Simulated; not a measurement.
# Na2Sc2Se4, r2SCAN: a self-consistent calculation at fixed positions

Program: an electronic-structure code (development build), plane waves with its own PAW datasets. The cell is strained, with displaced atoms. It was generated, and needn't be a real material.

## Input

Lengths are in Å, energies in eV and positions fractional. Keys for the starting density, mixing and convergence are left out.

```yaml
crystal:
  lattice:
    - [5.625875, 3.203927, -0.061942]
    - [-1.920101, 3.281539, -0.014356]
    - [-0.019501, -2.228146, 6.714439]
  atoms:
    - { symbol: Na, position: [0.006804, 0.993537, 0.990994] }
    - { symbol: Na, position: [0.49367, 0.480213, 0.995826] }
    - { symbol: Sc, position: [0.232604, 0.791519, 0.495608] }
    - { symbol: Sc, position: [0.756945, 0.217836, 0.498711] }
    - { symbol: Se, position: [0.103562, 0.327296, 0.694134] }
    - { symbol: Se, position: [0.630262, 0.890881, 0.738877] }
    - { symbol: Se, position: [0.401722, 0.220965, 0.307752] }
    - { symbol: Se, position: [0.867894, 0.584684, 0.278979] }
kpoints:
  mp_grid: { grid: [3, 5, 3], shift: [0.0, 0.5, 0.5] }
magnetization:
  spin_polarized: false
scf:
  occupations: { method: fermi_dirac }
  lower_state_search: "off"
hamiltonian:
  pseudopotentials: { kind: paw }
  xc: r2scan
basis:
  ecutwfc: 500
```

## Result

- Free energy: -29184.0102 eV per cell, -3648.0013 eV per atom (its zero depends on the PAW datasets)
- Energy extrapolated to zero smearing: -29184.0102 eV per cell
- Valence electrons: 104
- k-points at the start of the run: 23
- Spin: not polarised

Electrons near each atom are the smooth valence density's integral over a sphere (radii in Å: Na 1.40, Sc 1.40, Se 1.40). The spheres may overlap, only waves up to 11 Å⁻¹ are summed, and the values aren't ionic charges.

| Atom | Electrons |
|---|---|
| Na 1 | 8.32 |
| Na 2 | 8.34 |
| Sc 3 | 9.71 |
| Sc 4 | 9.83 |
| Se 5 | 15.42 |
| Se 6 | 15.24 |
| Se 7 | 15.31 |
| Se 8 | 15.30 |

Long-wave Fourier components of the smooth valence density, as its integral over the cell times exp(-iG·r), in electrons:

| h k l | d, Å | Re | Im |
|---|---|---|---|
| 0 0 1 | 6.696 | -16.6 | 0.64 |
| 1 0 0 | 6.372 | 0.97 | 3.59 |
| 1 0 -1 | 5.088 | -2.32 | 0.07 |
| 1 0 1 | 4.254 | -1.88 | 4.70 |
| 0 1 -1 | 3.665 | 1.71 | -6.75 |
| 0 1 0 | 3.650 | -1.16 | -9.70 |
| 0 0 2 | 3.348 | -12.9 | 4.40 |
| 1 -1 0 | 3.253 | 4.57 | -0.80 |
| 1 1 -1 | 3.227 | 2.57 | 2.68 |
| 1 0 -2 | 3.207 | 3.18 | 1.38 |
| 2 0 0 | 3.186 | 5.63 | -1.12 |
| 1 -1 1 | 3.128 | -18.1 | 0.29 |
| 2 0 -1 | 3.098 | -18.1 | -0.86 |
| 1 1 0 | 3.087 | -13.9 | 2.42 |

This state isn't known to be the ground state.
